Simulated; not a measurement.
# In8Bi12S8Te, a composed functional: a self-consistent calculation at fixed positions

Program: an electronic-structure code (development build), plane waves with its own PAW datasets. The cell is a crystal's, with a point defect. It was generated, and needn't be a real material.

## Input

Lengths are in Å, energies in eV and positions fractional. Keys for the starting density, mixing and convergence are left out.

```yaml
crystal:
  lattice:
    - [-3.483452, -5.447803, 0.053785]
    - [9.539023, -5.394855, -0.001641]
    - [3.41014, -1.721198, 10.204566]
  atoms:
    - { symbol: In, position: [0.016527, 0.007927, 0.994905] }
    - { symbol: In, position: [0.015503, 0.489764, 0.492661] }
    - { symbol: In, position: [0.50104, 0.001037, 0.489526] }
    - { symbol: In, position: [0.475684, 0.510916, 0.997966] }
    - { symbol: Bi, position: [0.251113, 0.257603, 0.500258] }
    - { symbol: Bi, position: [0.249981, 0.751707, 0.99549] }
    - { symbol: Bi, position: [0.753848, 0.242943, 0.998469] }
    - { symbol: Bi, position: [0.761833, 0.750558, 0.505393] }
    - { symbol: Bi, position: [0.02554, 0.992698, 0.497179] }
    - { symbol: Bi, position: [0.982925, 0.499008, 0.987289] }
    - { symbol: Bi, position: [0.489066, 0.005418, 0.016773] }
    - { symbol: Bi, position: [0.523446, 0.497941, 0.503387] }
    - { symbol: Bi, position: [0.237127, 0.999602, 0.752395] }
    - { symbol: Bi, position: [0.259987, 0.52095, 0.259873] }
    - { symbol: Bi, position: [0.760978, 0.998662, 0.260488] }
    - { symbol: Bi, position: [0.74465, 0.512886, 0.749458] }
    - { symbol: S, position: [0.448088, 0.131051, 0.133123] }
    - { symbol: S, position: [0.417454, 0.644492, 0.634151] }
    - { symbol: S, position: [0.924273, 0.138897, 0.627127] }
    - { symbol: S, position: [0.962749, 0.641743, 0.119674] }
    - { symbol: S, position: [0.065802, 0.367304, 0.850311] }
    - { symbol: S, position: [0.071484, 0.874072, 0.325752] }
    - { symbol: S, position: [0.553408, 0.359404, 0.365133] }
    - { symbol: S, position: [0.562359, 0.854397, 0.871086] }
    - { symbol: In, position: [0.03729, 0.23229, 0.255517] }
    - { symbol: In, position: [0.996557, 0.755115, 0.75113] }
    - { symbol: In, position: [0.497599, 0.261815, 0.762762] }
    - { symbol: In, position: [0.519454, 0.770862, 0.254127] }
    - { symbol: Te, position: [0.100311, 0.282186, 0.703756] }
kpoints:
  mp_grid: { grid: [3, 2, 2], shift: [0.5, 0.0, 0.5] }
magnetization:
  spin_polarized: false
scf:
  occupations: { method: fermi_dirac }
  lower_state_search: "off"
hamiltonian:
  pseudopotentials: { kind: paw }
  xc:
    exchange: { pbe: { weight: 1.0, kappa: 1.237, mu: 0.2472 } }
    correlation: pbesol
basis:
  ecutwfc: 420
```

## Result

- Free energy: -209086.3507 eV per cell, -7209.8742 eV per atom (its zero depends on the PAW datasets)
- Energy extrapolated to zero smearing: -209086.1710 eV per cell
- Valence electrons: 348
- k-points at the start of the run: 6
- Spin: not polarised

Electrons near each atom are the smooth valence density's integral over a sphere (radii in Å: In 1.40, Bi 1.40, S 1.32, Te 1.40). The spheres may overlap, only waves up to 11 Å⁻¹ are summed, and the values aren't ionic charges.

| Atom | Electrons |
|---|---|
| In 1 | 11.43 |
| In 2 | 11.57 |
| In 3 | 11.41 |
| In 4 | 11.39 |
| Bi 5 | 13.25 |
| Bi 6 | 13.16 |
| Bi 7 | 13.05 |
| Bi 8 | 12.98 |
| Bi 9 | 13.04 |
| Bi 10 | 13.07 |
| Bi 11 | 13.22 |
| Bi 12 | 13.05 |
| Bi 13 | 12.97 |
| Bi 14 | 12.99 |
| Bi 15 | 13.11 |
| Bi 16 | 13.02 |
| S 17 | 5.71 |
| S 18 | 5.35 |
| S 19 | 5.67 |
| S 20 | 5.60 |
| S 21 | 5.85 |
| S 22 | 5.41 |
| S 23 | 5.50 |
| S 24 | 5.40 |
| In 25 | 11.43 |
| In 26 | 11.49 |
| In 27 | 11.61 |
| In 28 | 11.48 |
| Te 29 | 14.88 |

Long-wave Fourier components of the smooth valence density, as its integral over the cell times exp(-iG·r), in electrons:

| h k l | d, Å | Re | Im |
|---|---|---|---|
| 0 1 0 | 10.254 | 0.24 | -12.0 |
| 0 0 1 | 10.206 | -4.59 | 14.0 |
| 0 1 1 | 8.967 | 16.6 | -5.66 |
| 1 0 0 | 6.457 | 12.7 | -14.2 |
| 0 1 -1 | 6.228 | -10.4 | 15.3 |
| 1 -1 0 | 5.585 | 10.8 | 9.37 |
| 1 0 -1 | 5.480 | -8.82 | -12.2 |
| 1 0 1 | 5.434 | 1.50 | 13.8 |
| 0 2 1 | 5.400 | -5.53 | -23.1 |
| 0 1 2 | 5.379 | -5.61 | 5.66 |
| 1 -1 -1 | 5.368 | -112 | -11.9 |
| 1 1 0 | 5.350 | -8.80 | -10.6 |
| 0 2 0 | 5.127 | 29.1 | 3.00 |
| 1 1 1 | 5.120 | 49.7 | -4.59 |

This state isn't known to be the ground state.
